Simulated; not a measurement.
# Sb4Mo2P4La4, r2SCAN: a self-consistent calculation at fixed positions

Program: an electronic-structure code (development build), plane waves with its own PAW datasets. The cell is a stack of two films. It was generated, and needn't be a real material.

## Input

Lengths are in Å, energies in eV and positions fractional. Keys for the starting density, mixing and convergence are left out.

```yaml
crystal:
  lattice:
    - [3.852571, 0.07862, -0.040451]
    - [1.840807, -4.126799, -0.004924]
    - [-0.223184, -0.077649, 21.008432]
  atoms:
    - { symbol: Sb, position: [0.774177, 0.228301, 0.150473] }
    - { symbol: Sb, position: [0.493333, 0.795053, 0.084957] }
    - { symbol: Sb, position: [0.456612, 0.827791, 0.274237] }
    - { symbol: Sb, position: [0.220615, 0.336063, 0.299914] }
    - { symbol: Mo, position: [0.058508, 0.644522, 0.185406] }
    - { symbol: Mo, position: [0.212459, 0.365399, 0.046285] }
    - { symbol: P, position: [0.383611, 0.105655, 0.483812] }
    - { symbol: P, position: [0.706261, 0.458435, 0.639111] }
    - { symbol: P, position: [0.044552, 0.784683, 0.790553] }
    - { symbol: P, position: [0.378321, 0.113579, 0.945244] }
    - { symbol: La, position: [0.704046, 0.430384, 0.408573] }
    - { symbol: La, position: [0.025948, 0.794545, 0.56498] }
    - { symbol: La, position: [0.356593, 0.129675, 0.713143] }
    - { symbol: La, position: [0.696011, 0.441994, 0.865843] }
kpoints:
  mp_grid: { grid: [5, 4, 1], shift: [0.5, 0.0, 0.5] }
magnetization:
  spin_polarized: false
scf:
  occupations: { method: gaussian, width: 0.0266 }
  lower_state_search: "off"
hamiltonian:
  pseudopotentials: { kind: paw }
  xc: r2scan
basis:
  ecutwfc: 500
```

## Result

- Free energy: -64031.2898 eV per cell, -4573.6636 eV per atom (its zero depends on the PAW datasets)
- Energy extrapolated to zero smearing: -64031.2876 eV per cell
- Valence electrons: 152
- k-points at the start of the run: 11
- Spin: not polarised

Electrons near each atom are the smooth valence density's integral over a sphere (radii in Å: Sb 1.40, Mo 1.40, P 1.39, La 1.40). The spheres may overlap, only waves up to 11 Å⁻¹ are summed, and the values aren't ionic charges.

| Atom | Electrons |
|---|---|
| Sb 1 | 13.51 |
| Sb 2 | 13.48 |
| Sb 3 | 13.73 |
| Sb 4 | 13.83 |
| Mo 5 | 12.96 |
| Mo 6 | 12.73 |
| P 7 | 4.64 |
| P 8 | 4.69 |
| P 9 | 4.63 |
| P 10 | 4.54 |
| La 11 | 8.33 |
| La 12 | 8.25 |
| La 13 | 8.26 |
| La 14 | 8.22 |

Long-wave Fourier components of the smooth valence density, as its integral over the cell times exp(-iG·r), in electrons:

| h k l | d, Å | Re | Im |
|---|---|---|---|
| 0 0 1 | 21.005 | 16.9 | -38.3 |
| 0 0 2 | 10.502 | -16.7 | -21.4 |
| 0 0 3 | 7.002 | -4.49 | -3.41 |
| 0 0 4 | 5.251 | -4.30 | -15.2 |
| 0 0 5 | 4.201 | -17.3 | -7.11 |
| 0 1 0 | 4.163 | -11.9 | -4.80 |
| 0 1 1 | 4.089 | -1.49 | 5.35 |
| 0 1 -1 | 4.079 | -6.56 | -9.57 |
| 0 1 2 | 3.879 | 8.30 | -9.47 |
| 0 1 -2 | 3.861 | -9.50 | 2.53 |
| 0 1 3 | 3.589 | -10.4 | -9.21 |
| 0 1 -3 | 3.568 | 8.72 | -10.1 |
| 1 0 0 | 3.550 | -9.06 | -11.9 |
| 1 0 -1 | 3.513 | 3.25 | -4.82 |

This state isn't known to be the ground state.
